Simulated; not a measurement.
# F6CdNi, PBE: a self-consistent calculation at fixed positions

Program: an electronic-structure code (development build), plane waves with its own PAW datasets. The cell is a known structure type with other elements put in, then strained and with its atoms displaced. It was generated, and needn't be a real material.

## Input

Lengths are in Å, energies in eV and positions fractional. Keys for the starting density, mixing and convergence are left out.

```yaml
crystal:
  lattice:
    - [5.070156, -0.028699, -0.018412]
    - [-2.559933, 4.486606, -0.001581]
    - [-2.560748, 1.49334, 4.780714]
  atoms:
    - { symbol: F, position: [0.266419, 0.066243, 0.793805] }
    - { symbol: F, position: [0.921006, 0.445184, 0.7261] }
    - { symbol: F, position: [0.629912, 0.767106, 0.70125] }
    - { symbol: F, position: [0.7642, 0.923933, 0.25125] }
    - { symbol: F, position: [0.130676, 0.602608, 0.307303] }
    - { symbol: F, position: [0.414875, 0.268197, 0.265583] }
    - { symbol: Cd, position: [0.458076, 0.528921, 0.436643] }
    - { symbol: Ni, position: [0.946508, 0.98827, 0.95577], spin: 2.0 }
kpoints:
  mp_grid: { grid: [4, 4, 4], shift: [0.0, 0.5, 0.0] }
magnetization:
  spin_polarized: true
scf:
  occupations: { method: fermi_dirac }
hamiltonian:
  pseudopotentials: { kind: paw }
  xc: pbe
basis:
  ecutwfc: 420
```

## Result

- Free energy: -18935.4406 eV per cell, -2366.9301 eV per atom (its zero depends on the PAW datasets)
- Energy extrapolated to zero smearing: -18935.3554 eV per cell
- Valence electrons: 80
- k-points at the start of the run: 32
- Spin: collinear
- Total spin moment of the cell: about 2.0 μB

Electrons near each atom are the smooth valence density's integral over a sphere (radii in Å: F 0.96, Cd 1.40, Ni 1.38). The spheres may overlap, only waves up to 11 Å⁻¹ are summed, and the values aren't ionic charges. The spin moments are the program's own, from other spheres that don't overlap.

| Atom | Electrons | Spin moment, μB |
|---|---|---|
| F 1 | 6.59 | 0.23 |
| F 2 | 6.57 | 0.08 |
| F 3 | 6.71 | 0.06 |
| F 4 | 6.66 | 0.15 |
| F 5 | 6.90 | -0.08 |
| F 6 | 6.68 | -0.11 |
| Cd 7 | 20.17 | -0.14 |
| Ni 8 | 17.15 | 1.70 |

Long-wave Fourier components of the smooth valence density, as its integral over the cell times exp(-iG·r), in electrons:

| h k l | d, Å | Re | Im |
|---|---|---|---|
| 0 0 1 | 4.775 | -4.38 | -2.27 |
| 0 1 0 | 4.275 | -0.22 | 5.90 |
| 1 -1 -1 | 4.239 | -2.30 | -2.04 |
| 1 0 0 | 4.186 | -1.06 | 0.63 |
| 0 1 1 | 3.785 | 31.0 | 5.49 |
| 1 -1 0 | 3.762 | 28.3 | 9.47 |
| 1 0 -1 | 3.757 | 31.0 | -4.25 |
| 0 1 -1 | 2.802 | 27.6 | -12.2 |
| 1 -1 -2 | 2.791 | 18.1 | -5.10 |
| 1 0 1 | 2.763 | 17.7 | 15.1 |
| 1 -2 -1 | 2.583 | 5.80 | 0.60 |
| 1 1 0 | 2.557 | 9.11 | 8.94 |
| 2 -1 -1 | 2.535 | 12.2 | 8.23 |
| 1 0 -2 | 2.409 | -5.65 | 0.67 |

This state isn't known to be the ground state.
